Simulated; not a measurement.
# Ge4Tm2Be4, r2SCAN: a self-consistent calculation at fixed positions

Program: an electronic-structure code (development build), plane waves with its own PAW datasets. The cell is a known structure type with other elements put in, then strained and with its atoms displaced. It was generated, and needn't be a real material.

## Input

Lengths are in Å, energies in eV and positions fractional. Keys for the starting density, mixing and convergence are left out.

```yaml
crystal:
  lattice:
    - [4.05094, -0.022018, 0.00574]
    - [-0.022018, 4.025868, 0.003967]
    - [0.014163, 0.00979, 10.057421]
  atoms:
    - { symbol: Ge, position: [0.265791, 0.257528, 0.361253] }
    - { symbol: Ge, position: [0.790699, 0.78159, 0.639082] }
    - { symbol: Tm, position: [0.225944, 0.243779, 0.758153], spin: 2.0 }
    - { symbol: Tm, position: [0.762998, 0.730228, 0.237841], spin: 2.0 }
    - { symbol: Be, position: [0.251841, 0.261567, 0.108635] }
    - { symbol: Be, position: [0.771861, 0.760144, 0.893381] }
    - { symbol: Ge, position: [0.740918, 0.244393, 0.989317] }
    - { symbol: Ge, position: [0.24973, 0.75595, 0.993994] }
    - { symbol: Be, position: [0.786454, 0.251203, 0.492517] }
    - { symbol: Be, position: [0.268381, 0.751232, 0.496659] }
kpoints:
  mp_grid: { grid: [5, 5, 2], shift: [0.5, 0.5, 0.0] }
magnetization:
  spin_polarized: true
scf:
  occupations: { method: fermi_dirac }
hamiltonian:
  pseudopotentials: { kind: paw }
  xc: r2scan
basis:
  ecutwfc: 500
```

## Result

- Free energy: -43433.4480 eV per cell, -4343.3448 eV per atom (its zero depends on the PAW datasets)
- Energy extrapolated to zero smearing: -43433.3580 eV per cell
- Valence electrons: 110
- k-points at the start of the run: 26
- Spin: collinear
- Total spin moment of the cell: about 2.9 μB

Electrons near each atom are the smooth valence density's integral over a sphere (radii in Å: Ge 1.40, Tm 1.40, Be 1.31). The spheres may overlap, only waves up to 11 Å⁻¹ are summed, and the values aren't ionic charges. The spin moments are the program's own, from other spheres that don't overlap.

| Atom | Electrons | Spin moment, μB |
|---|---|---|
| Ge 1 | 13.16 | 0.00 |
| Ge 2 | 13.10 | 0.01 |
| Tm 3 | 20.79 | 1.47 |
| Tm 4 | 20.78 | 1.45 |
| Be 5 | 2.05 | -0.01 |
| Be 6 | 2.25 | -0.01 |
| Ge 7 | 13.25 | 0.00 |
| Ge 8 | 13.26 | 0.00 |
| Be 9 | 1.73 | -0.01 |
| Be 10 | 1.72 | 0.00 |

Long-wave Fourier components of the smooth valence density, as its integral over the cell times exp(-iG·r), in electrons:

| h k l | d, Å | Re | Im |
|---|---|---|---|
| 0 0 1 | 10.057 | 11.6 | 1.33 |
| 0 0 2 | 5.029 | -15.9 | 1.71 |
| 1 0 0 | 4.051 | 5.63 | -0.19 |
| 0 1 0 | 4.026 | 0.95 | -0.31 |
| 1 0 1 | 3.761 | 15.5 | 4.90 |
| 1 0 -1 | 3.754 | -18.3 | -3.59 |
| 0 1 1 | 3.740 | 17.0 | 5.67 |
| 0 1 -1 | 3.735 | -17.8 | -4.44 |
| 0 0 3 | 3.353 | 29.8 | 2.82 |
| 1 0 2 | 3.159 | 17.1 | -3.48 |
| 1 0 -2 | 3.150 | -26.0 | 3.32 |
| 0 1 2 | 3.146 | 24.7 | -1.58 |
| 0 1 -2 | 3.140 | -21.1 | 2.18 |
| 1 -1 0 | 2.871 | 30.2 | -2.87 |

This state isn't known to be the ground state. An open f shell has many self-consistent states, and a run often ends in a higher one.
